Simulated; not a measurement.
# Se8P2Cu6, r2SCAN: a self-consistent calculation at fixed positions

Program: an electronic-structure code (development build), plane waves with its own PAW datasets. The cell is strained, with displaced atoms. It was generated, and needn't be a real material.

## Input

Lengths are in Å, energies in eV and positions fractional. Keys for the starting density, mixing and convergence are left out.

```yaml
crystal:
  lattice:
    - [7.621809, -0.26346, -0.12979]
    - [-0.228183, 6.259884, 0.035341]
    - [-0.107699, 0.033859, 6.256932]
  atoms:
    - { symbol: Se, position: [0.497557, 0.701741, 0.642894] }
    - { symbol: Se, position: [6.0e-05, 0.336517, 0.144878] }
    - { symbol: P, position: [0.506613, 0.681582, 0.000771] }
    - { symbol: P, position: [0.9999, 0.31982, 0.472406] }
    - { symbol: Se, position: [0.508002, 0.368961, 0.119675] }
    - { symbol: Se, position: [0.994552, 0.621909, 0.624087] }
    - { symbol: Cu, position: [0.247594, 0.163039, 0.991484] }
    - { symbol: Cu, position: [0.235828, 0.814964, 0.476658] }
    - { symbol: Cu, position: [0.735915, 0.177081, 0.002188] }
    - { symbol: Cu, position: [0.760533, 0.834144, 0.475776] }
    - { symbol: Se, position: [0.215705, 0.148516, 0.62693] }
    - { symbol: Se, position: [0.267818, 0.82786, 0.115444] }
    - { symbol: Se, position: [0.764527, 0.173403, 0.615682] }
    - { symbol: Se, position: [0.743344, 0.84367, 0.111208] }
    - { symbol: Cu, position: [0.485165, 0.342252, 0.49702] }
    - { symbol: Cu, position: [0.997024, 0.640479, 0.999833] }
kpoints:
  mp_grid: { grid: [3, 3, 3], shift: [0.0, 0.5, 0.5] }
magnetization:
  spin_polarized: false
scf:
  occupations: { method: gaussian, width: 0.019 }
  lower_state_search: "off"
hamiltonian:
  pseudopotentials: { kind: paw }
  xc: r2scan
basis:
  ecutwfc: 500
```

## Result

- Free energy: -85131.7044 eV per cell, -5320.7315 eV per atom (its zero depends on the PAW datasets)
- Energy extrapolated to zero smearing: -85131.7044 eV per cell
- Valence electrons: 252
- k-points at the start of the run: 14
- Spin: not polarised

Electrons near each atom are the smooth valence density's integral over a sphere (radii in Å: Se 1.40, P 1.39, Cu 1.40). The spheres may overlap, only waves up to 11 Å⁻¹ are summed, and the values aren't ionic charges.

| Atom | Electrons |
|---|---|
| Se 1 | 15.29 |
| Se 2 | 15.70 |
| P 3 | 5.35 |
| P 4 | 5.48 |
| Se 5 | 15.45 |
| Se 6 | 15.43 |
| Cu 7 | 18.86 |
| Cu 8 | 18.89 |
| Cu 9 | 18.92 |
| Cu 10 | 18.83 |
| Se 11 | 15.35 |
| Se 12 | 15.41 |
| Se 13 | 15.36 |
| Se 14 | 15.53 |
| Cu 15 | 18.56 |
| Cu 16 | 18.93 |

Long-wave Fourier components of the smooth valence density, as the integral over the cell of the density times exp(-iG·r), in electrons:

| h k l | d, Å | Re | Im |
|---|---|---|---|
| 1 0 0 | 7.604 | 3.80 | 0.17 |
| 0 0 1 | 6.254 | 1.42 | -4.25 |
| 0 1 0 | 6.248 | 6.88 | 0.61 |
| 1 -1 0 | 5.004 | -5.42 | -14.5 |
| 1 0 -1 | 4.912 | 14.5 | 0.51 |
| 1 0 1 | 4.752 | 18.1 | 2.87 |
| 1 1 0 | 4.668 | -0.94 | 14.5 |
| 0 1 1 | 4.441 | 0.94 | -20.3 |
| 0 1 -1 | 4.400 | -4.15 | -22.5 |
| 1 -1 -1 | 3.965 | -14.7 | -2.23 |
| 1 -1 1 | 3.852 | -14.0 | -3.09 |
| 2 0 0 | 3.802 | -25.2 | -1.90 |
| 1 1 -1 | 3.766 | -19.3 | 1.42 |
| 1 1 1 | 3.717 | -9.27 | -5.82 |

This state isn't known to be the ground state.
